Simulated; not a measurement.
# ZrRu2Sn2, a composed functional: a self-consistent calculation at fixed positions

Program: an electronic-structure code (development build), plane waves with its own PAW datasets. The cell is a known structure type with other elements put in, at an estimated volume. It was generated, and needn't be a real material.

## Input

Lengths are in Å, energies in eV and positions fractional. Keys for the starting density, mixing and convergence are left out.

```yaml
crystal:
  lattice:
    - [0.0, 4.33421375, 0.0]
    - [4.33421375, 0.0, 0.0]
    - [2.16710688, 2.16710688, -5.08947959]
  atoms:
    - { symbol: Zr, position: [0.0, 0.0, 0.0] }
    - { symbol: Ru, position: [0.75, 0.25, 0.5] }
    - { symbol: Ru, position: [0.25, 0.75, 0.5] }
    - { symbol: Sn, position: [0.366, 0.366, 0.268] }
    - { symbol: Sn, position: [0.634, 0.634, 0.732] }
kpoints:
  mp_grid: { grid: [5, 5, 4], shift: [0.0, 0.0, 0.0] }
magnetization:
  spin_polarized: false
scf:
  occupations: { method: tetrahedron }
  lower_state_search: "off"
hamiltonian:
  pseudopotentials: { kind: paw }
  xc: { exchange: { rpbe: 0.55, b88: 0.45 }, correlation: pbe }
basis:
  ecutwfc: 420
```

## Result

- Free energy: -28049.2290 eV per cell, -5609.8458 eV per atom (its zero depends on the PAW datasets)
- Valence electrons: 72
- k-points at the start of the run: 33
- Spin: not polarised

Electrons near each atom are the smooth valence density's integral over a sphere (radii in Å: Zr 1.40, Ru 1.40, Sn 1.40). The spheres may overlap, only waves up to 11 Å⁻¹ are summed, and the values aren't ionic charges.

| Atom | Electrons |
|---|---|
| Zr 1 | 9.68 |
| Ru 2 | 15.49 |
| Ru 3 | 15.49 |
| Sn 4 | 12.87 |
| Sn 5 | 12.87 |

Long-wave Fourier components of the smooth valence density, as its integral over the cell times exp(-iG·r), in electrons:

| h k l | d, Å | Re | Im |
|---|---|---|---|
| 0 0 1 | 5.090 | -20.3 | 0.00 |
| 0 1 1 | 3.988 | -5.67 | 0.00 |
| 1 0 1 | 3.988 | -5.67 | 0.00 |
| 0 1 0 | 3.988 | -5.67 | 0.00 |
| 1 0 0 | 3.988 | -5.67 | 0.00 |
| 1 1 1 | 3.065 | 2.72 | 0.00 |
| 1 -1 0 | 3.065 | 2.72 | 0.00 |
| 0 1 2 | 2.672 | 17.0 | 0.00 |
| 0 1 -1 | 2.672 | 17.0 | 0.00 |
| 1 0 2 | 2.672 | 17.0 | 0.00 |
| 1 0 -1 | 2.672 | 17.0 | 0.00 |
| 1 -1 1 | 2.626 | 20.1 | 0.00 |
| 1 -1 -1 | 2.626 | 20.1 | 0.00 |
| 1 1 0 | 2.626 | 20.1 | 0.00 |

This state isn't known to be the ground state.
